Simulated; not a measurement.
# PdRb2Br6, PBE: a self-consistent calculation at fixed positions

Program: an electronic-structure code (development build), plane waves with its own PAW datasets. The cell is strained, with displaced atoms. It was generated, and needn't be a real material.

## Input

Lengths are in Å, energies in eV and positions fractional. Keys for the starting density, mixing and convergence are left out.

```yaml
crystal:
  lattice:
    - [-0.005532, 5.029875, 5.025498]
    - [5.04535, 0.037599, 4.982366]
    - [5.052975, 4.994369, 0.029974]
  atoms:
    - { symbol: Pd, position: [0.981803, 0.000616, 0.011982] }
    - { symbol: Rb, position: [0.2476, 0.249601, 0.246764] }
    - { symbol: Rb, position: [0.742621, 0.755002, 0.746528] }
    - { symbol: Br, position: [0.732737, 0.264587, 0.249934] }
    - { symbol: Br, position: [0.255449, 0.740092, 0.252574] }
    - { symbol: Br, position: [0.251721, 0.756687, 0.743486] }
    - { symbol: Br, position: [0.753174, 0.257498, 0.747849] }
    - { symbol: Br, position: [0.24324, 0.242313, 0.761452] }
    - { symbol: Br, position: [0.746434, 0.751514, 0.260274] }
kpoints:
  mp_grid: { grid: [3, 3, 3], shift: [0.0, 0.5, 0.0] }
magnetization:
  spin_polarized: false
scf:
  occupations: { method: fermi_dirac }
  lower_state_search: "off"
hamiltonian:
  pseudopotentials: { kind: paw }
  xc: pbe
basis:
  ecutwfc: 420
```

## Result

- Free energy: -30214.8849 eV per cell, -3357.2094 eV per atom (its zero depends on the PAW datasets)
- Energy extrapolated to zero smearing: -30214.8586 eV per cell
- Valence electrons: 78
- k-points at the start of the run: 14
- Spin: not polarised

Electrons near each atom are the smooth valence density's integral over a sphere (radii in Å: Pd 1.40, Rb 1.40, Br 1.40). The spheres may overlap, only waves up to 11 Å⁻¹ are summed, and the values aren't ionic charges.

| Atom | Electrons |
|---|---|
| Pd 1 | 17.30 |
| Rb 2 | 7.46 |
| Rb 3 | 7.46 |
| Br 4 | 6.04 |
| Br 5 | 6.03 |
| Br 6 | 6.03 |
| Br 7 | 6.07 |
| Br 8 | 6.06 |
| Br 9 | 6.11 |

Long-wave Fourier components of the smooth valence density, as its integral over the cell times exp(-iG·r), in electrons:

| h k l | d, Å | Re | Im |
|---|---|---|---|
| 1 0 0 | 5.819 | 14.8 | 1.72 |
| 1 1 1 | 5.811 | 16.7 | 0.52 |
| 0 0 1 | 5.764 | 15.3 | -1.17 |
| 0 1 0 | 5.752 | 15.4 | -0.04 |
| 0 1 1 | 5.052 | 12.1 | -1.25 |
| 1 0 1 | 4.993 | 12.1 | 0.55 |
| 1 1 0 | 4.989 | 12.0 | 0.54 |
| 2 1 1 | 3.555 | 15.2 | 3.24 |
| 1 0 -1 | 3.554 | 15.2 | 1.40 |
| 1 1 2 | 3.552 | 15.3 | -0.56 |
| 1 -1 0 | 3.550 | 15.3 | 1.48 |
| 1 2 1 | 3.545 | 15.3 | 1.00 |
| 0 1 -1 | 3.503 | 15.2 | -0.77 |
| 1 -1 -1 | 3.046 | 12.0 | 2.30 |

This state isn't known to be the ground state.
